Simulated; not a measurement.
# Te4Au2Cl2, a composed functional: a self-consistent calculation at fixed positions

Program: an electronic-structure code (development build), plane waves with its own PAW datasets. The cell is a known structure type with other elements put in, at an estimated volume, with no exact symmetry. It was generated, and needn't be a real material.

## Input

Lengths are in Å, energies in eV and positions fractional. Keys for the starting density, mixing and convergence are left out.

```yaml
crystal:
  lattice:
    - [3.89603173, 0.00403948, 0.0332556]
    - [1.94205332, -5.8090703, 0.02973007]
    - [-0.07257543, 0.01937188, -8.67382376]
  atoms:
    - { symbol: Te, position: [0.688323, 0.759675, 0.943596] }
    - { symbol: Te, position: [0.410902, 0.209287, 0.445231] }
    - { symbol: Te, position: [0.391003, 0.199155, 0.053543] }
    - { symbol: Te, position: [0.539654, 0.800875, 0.574712] }
    - { symbol: Au, position: [0.050363, 0.819386, 0.737668] }
    - { symbol: Au, position: [0.893607, 0.185953, 0.242128] }
    - { symbol: Cl, position: [0.829111, 0.347867, 0.800045] }
    - { symbol: Cl, position: [0.214876, 0.651588, 0.276298] }
kpoints:
  mp_grid: { grid: [5, 3, 2], shift: [0.0, 0.5, 0.5] }
magnetization:
  spin_polarized: false
scf:
  occupations: { method: fermi_dirac }
  lower_state_search: "off"
hamiltonian:
  pseudopotentials: { kind: paw }
  xc: { exchange: { slater: 0.34, rpbe: 0.66 }, correlation: lyp }
basis:
  ecutwfc: 420
```

## Result

- Free energy: -55799.1130 eV per cell, -6974.8891 eV per atom (its zero depends on the PAW datasets)
- Energy extrapolated to zero smearing: -55799.0984 eV per cell
- Valence electrons: 116
- k-points at the start of the run: 15
- Spin: not polarised

Electrons near each atom are the smooth valence density's integral over a sphere (radii in Å: Te 1.40, Au 1.40, Cl 1.28). The spheres may overlap, only waves up to 11 Å⁻¹ are summed, and the values aren't ionic charges.

| Atom | Electrons |
|---|---|
| Te 1 | 14.23 |
| Te 2 | 14.20 |
| Te 3 | 14.23 |
| Te 4 | 14.43 |
| Au 5 | 18.34 |
| Au 6 | 18.10 |
| Cl 7 | 6.21 |
| Cl 8 | 6.17 |

Long-wave Fourier components of the smooth valence density, as its integral over the cell times exp(-iG·r), in electrons:

| h k l | d, Å | Re | Im |
|---|---|---|---|
| 0 0 1 | 8.673 | 1.15 | 1.63 |
| 0 1 0 | 5.811 | 19.2 | 0.18 |
| 0 1 -1 | 4.838 | 34.8 | -2.86 |
| 0 1 1 | 4.817 | -40.1 | -2.31 |
| 0 0 2 | 4.336 | -3.63 | -0.87 |
| 1 0 0 | 3.696 | -5.70 | 3.86 |
| 1 1 0 | 3.691 | -7.17 | 3.39 |
| 0 1 -2 | 3.483 | -2.23 | 4.16 |
| 0 1 2 | 3.468 | 3.73 | -8.18 |
| 1 0 -1 | 3.418 | 9.76 | 5.37 |
| 1 1 -1 | 3.418 | -5.53 | 4.58 |
| 1 0 1 | 3.382 | 2.10 | 10.9 |
| 1 1 1 | 3.375 | -5.08 | -3.44 |
| 0 2 0 | 2.905 | -49.0 | -2.83 |

This state isn't known to be the ground state.
